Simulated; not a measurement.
# CoH3, a composed functional: a self-consistent calculation at fixed positions

Program: an electronic-structure code (development build), plane waves with its own PAW datasets. The system is an isolated atom, molecule or cluster in a periodic box.

## Input

Lengths are in Å, energies in eV and positions fractional. Keys for the starting density, mixing and convergence are left out.

```yaml
crystal:
  lattice:
    - [11.562065, 0.0, 0.0]
    - [0.0, 13.169866, 0.0]
    - [0.0, 0.0, 13.137017]
  atoms:
    - { symbol: Co, position: [0.465547591, 0.481922973, 0.481408128] }
    - { symbol: H, position: [0.534452409, 0.408712696, 0.409734659] }
    - { symbol: H, position: [0.528172709, 0.591287304, 0.472474604] }
    - { symbol: H, position: [0.483135167, 0.443068883, 0.590265341] }
kpoints:
  mp_grid: { grid: [1, 1, 1], shift: [0.0, 0.0, 0.0] }
magnetization:
  spin_polarized: false
scf:
  occupations: { method: fermi_dirac }
  lower_state_search: "off"
hamiltonian:
  pseudopotentials: { kind: paw }
  xc: { exchange: r2scan, correlation: pbe }
basis:
  ecutwfc: 500
```

## Result

- Free energy: -5173.9182 eV per cell, -1293.4796 eV per atom (its zero depends on the PAW datasets)
- Energy extrapolated to zero smearing: -5173.9181 eV per cell
- Valence electrons: 20
- k-points at the start of the run: 1
- Spin: not polarised

Electrons near each atom are the smooth valence density's integral over a sphere (radii in Å: Co 1.39, H 0.66). The spheres may overlap, only waves up to 11 Å⁻¹ are summed, and the values aren't ionic charges.

| Atom | Electrons |
|---|---|
| Co 1 | 16.51 |
| H 2 | 0.65 |
| H 3 | 0.62 |
| H 4 | 0.66 |

Long-wave Fourier components of the smooth valence density, as its integral over the cell times exp(-iG·r), in electrons:

| h k l | d, Å | Re | Im |
|---|---|---|---|
| 0 1 0 | 13.170 | -19.1 | -2.24 |
| 0 0 1 | 13.137 | -19.2 | -2.07 |
| 1 0 0 | 11.562 | -19.1 | -3.06 |
| 0 1 1 | 9.301 | 18.1 | 3.99 |
| 0 1 -1 | 9.301 | 18.6 | 0.11 |
| 1 1 0 | 8.689 | 17.9 | 5.19 |
| 1 -1 0 | 8.689 | 18.7 | 0.91 |
| 1 0 1 | 8.679 | 18.1 | 4.98 |
| 1 0 -1 | 8.679 | 18.5 | 1.05 |
| 1 1 1 | 7.247 | -16.8 | -6.83 |
| 1 1 -1 | 7.247 | -17.6 | -3.09 |
| 1 -1 1 | 7.247 | -18.0 | -2.86 |
| 1 -1 -1 | 7.247 | -17.9 | 0.78 |
| 0 2 0 | 6.585 | 16.8 | 4.17 |

This state isn't known to be the ground state.
